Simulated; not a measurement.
# InAg2I4, r2SCAN: a self-consistent calculation at fixed positions

Program: an electronic-structure code (development build), plane waves with its own PAW datasets. The cell is a known structure type with other elements put in, at an estimated volume. It was generated, and needn't be a real material.

## Input

Lengths are in Å, energies in eV and positions fractional. Keys for the starting density, mixing and convergence are left out.

```yaml
crystal:
  lattice:
    - [6.304952, 0.0, 0.0]
    - [0.0, 6.304952, 0.0]
    - [0.0, 0.0, 6.304952]
  atoms:
    - { symbol: In, position: [0.0, 0.0, 0.0] }
    - { symbol: Ag, position: [0.0, 0.5, 0.5] }
    - { symbol: Ag, position: [0.5, 0.0, 0.5] }
    - { symbol: I, position: [0.27, 0.27, 0.225] }
    - { symbol: I, position: [0.27, 0.73, 0.775] }
    - { symbol: I, position: [0.73, 0.73, 0.225] }
    - { symbol: I, position: [0.73, 0.27, 0.775] }
kpoints:
  mp_grid: { grid: [3, 3, 3], shift: [0.5, 0.5, 0.5] }
magnetization:
  spin_polarized: false
scf:
  occupations: { method: methfessel_paxton, width: 0.2174 }
  lower_state_search: "off"
hamiltonian:
  pseudopotentials: { kind: paw }
  xc: r2scan
total_charge: 2
basis:
  ecutwfc: 500
```

## Result

- Free energy: -50947.1222 eV per cell, -7278.1603 eV per atom (its zero depends on the PAW datasets)
- Energy extrapolated to zero smearing: -50947.1183 eV per cell
- Valence electrons: 117
- k-points at the start of the run: 6
- Spin: not polarised

Electrons near each atom are the smooth valence density's integral over a sphere (radii in Å: In 1.40, Ag 1.40, I 1.40). The spheres may overlap, only waves up to 11 Å⁻¹ are summed, and the values aren't ionic charges.

| Atom | Electrons |
|---|---|
| In 1 | 11.24 |
| Ag 2 | 17.87 |
| Ag 3 | 17.87 |
| I 4 | 14.97 |
| I 5 | 14.97 |
| I 6 | 14.97 |
| I 7 | 14.97 |

Long-wave Fourier components of the smooth valence density, as its integral over the cell times exp(-iG·r), in electrons:

| h k l | d, Å | Re | Im |
|---|---|---|---|
| 0 0 1 | 6.305 | -13.9 | 0.00 |
| 0 1 0 | 6.305 | 3.65 | 0.00 |
| 1 0 0 | 6.305 | 3.65 | 0.00 |
| 0 1 1 | 4.458 | 8.52 | 0.00 |
| 0 1 -1 | 4.458 | 8.52 | 0.00 |
| 1 0 1 | 4.458 | 8.52 | 0.00 |
| 1 0 -1 | 4.458 | 8.52 | 0.00 |
| 1 1 0 | 4.458 | -20.6 | 0.00 |
| 1 -1 0 | 4.458 | -20.6 | 0.00 |
| 1 1 1 | 3.640 | 37.1 | 45.3 |
| 1 1 -1 | 3.640 | 37.1 | -45.3 |
| 1 -1 1 | 3.640 | 37.1 | -45.3 |
| 1 -1 -1 | 3.640 | 37.1 | 45.3 |
| 0 0 2 | 3.152 | -5.83 | 0.00 |

This state isn't known to be the ground state.
